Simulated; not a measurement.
# P2Hg6, a composed functional: a self-consistent calculation at fixed positions

Program: an electronic-structure code (development build), plane waves with its own PAW datasets. The cell is a known structure type with other elements put in, then strained and with its atoms displaced. It was generated, and needn't be a real material.

## Input

Lengths are in Å, energies in eV and positions fractional. Keys for the starting density, mixing and convergence are left out.

```yaml
crystal:
  lattice:
    - [3.055532, 5.327471, -0.018853]
    - [-3.034131, 5.315115, 0.027722]
    - [-0.053304, -3.542452, 6.082555]
  atoms:
    - { symbol: P, position: [0.190693, 0.179198, 0.587878] }
    - { symbol: P, position: [0.777091, 0.796533, 0.373825] }
    - { symbol: Hg, position: [0.422328, 0.040464, 0.252435] }
    - { symbol: Hg, position: [0.727552, 0.430392, 0.26412] }
    - { symbol: Hg, position: [0.065702, 0.767398, 0.257381] }
    - { symbol: Hg, position: [0.594222, 0.940882, 0.768493] }
    - { symbol: Hg, position: [0.260526, 0.564098, 0.75015] }
    - { symbol: Hg, position: [0.919385, 0.21661, 0.726175] }
kpoints:
  mp_grid: { grid: [2, 2, 2], shift: [0, 0, 0] }
magnetization:
  spin_polarized: false
scf:
  occupations: { method: fermi_dirac }
hamiltonian:
  pseudopotentials: { kind: paw }
  xc:
    exchange: pbe
    correlation: pbe
    exx: { coeff: 0.355, omega: 0.262 }
basis:
  ecutwfc: 420
```

## Result

The hybrid ran on the mesh above. Its free energy and density were then corrected to a 4×4×3 mesh, by adding the change that a PBE run showed between the two meshes.

- Free energy: -84412.3300 eV per cell, -10551.5412 eV per atom (its zero depends on the PAW datasets)
- Valence electrons: 130
- k-points at the start of the run: 8
- Spin: not polarised

Electrons near each atom are the smooth valence density's integral over a sphere (radii in Å: P 1.39, Hg 1.40). The spheres may overlap, only waves up to 11 Å⁻¹ are summed, and the values aren't ionic charges.

| Atom | Electrons |
|---|---|
| P 1 | 5.30 |
| P 2 | 6.19 |
| Hg 3 | 18.95 |
| Hg 4 | 18.74 |
| Hg 5 | 18.75 |
| Hg 6 | 18.67 |
| Hg 7 | 18.63 |
| Hg 8 | 18.75 |

Long-wave Fourier components of the smooth valence density, as its integral over the cell times exp(-iG·r), in electrons:

| h k l | d, Å | Re | Im |
|---|---|---|---|
| 0 0 1 | 6.085 | -9.20 | -0.91 |
| 1 1 -1 | 5.106 | 6.74 | 2.03 |
| 0 1 0 | 5.088 | 8.99 | 1.85 |
| 1 0 0 | 5.068 | -0.30 | 2.98 |
| 1 0 -1 | 4.605 | -10.5 | -2.34 |
| 1 1 0 | 4.601 | -1.79 | 1.61 |
| 0 1 -1 | 4.540 | -11.9 | 2.56 |
| 0 1 1 | 3.476 | 10.7 | 3.38 |
| 1 1 -2 | 3.461 | 1.91 | 1.43 |
| 1 0 1 | 3.436 | -0.43 | 0.56 |
| 2 1 -1 | 3.071 | -42.6 | -3.20 |
| 1 2 -1 | 3.060 | -29.4 | -3.04 |
| 1 -1 0 | 3.045 | -28.2 | 1.88 |
| 0 0 2 | 3.042 | -73.8 | 3.23 |

This state isn't known to be the ground state.
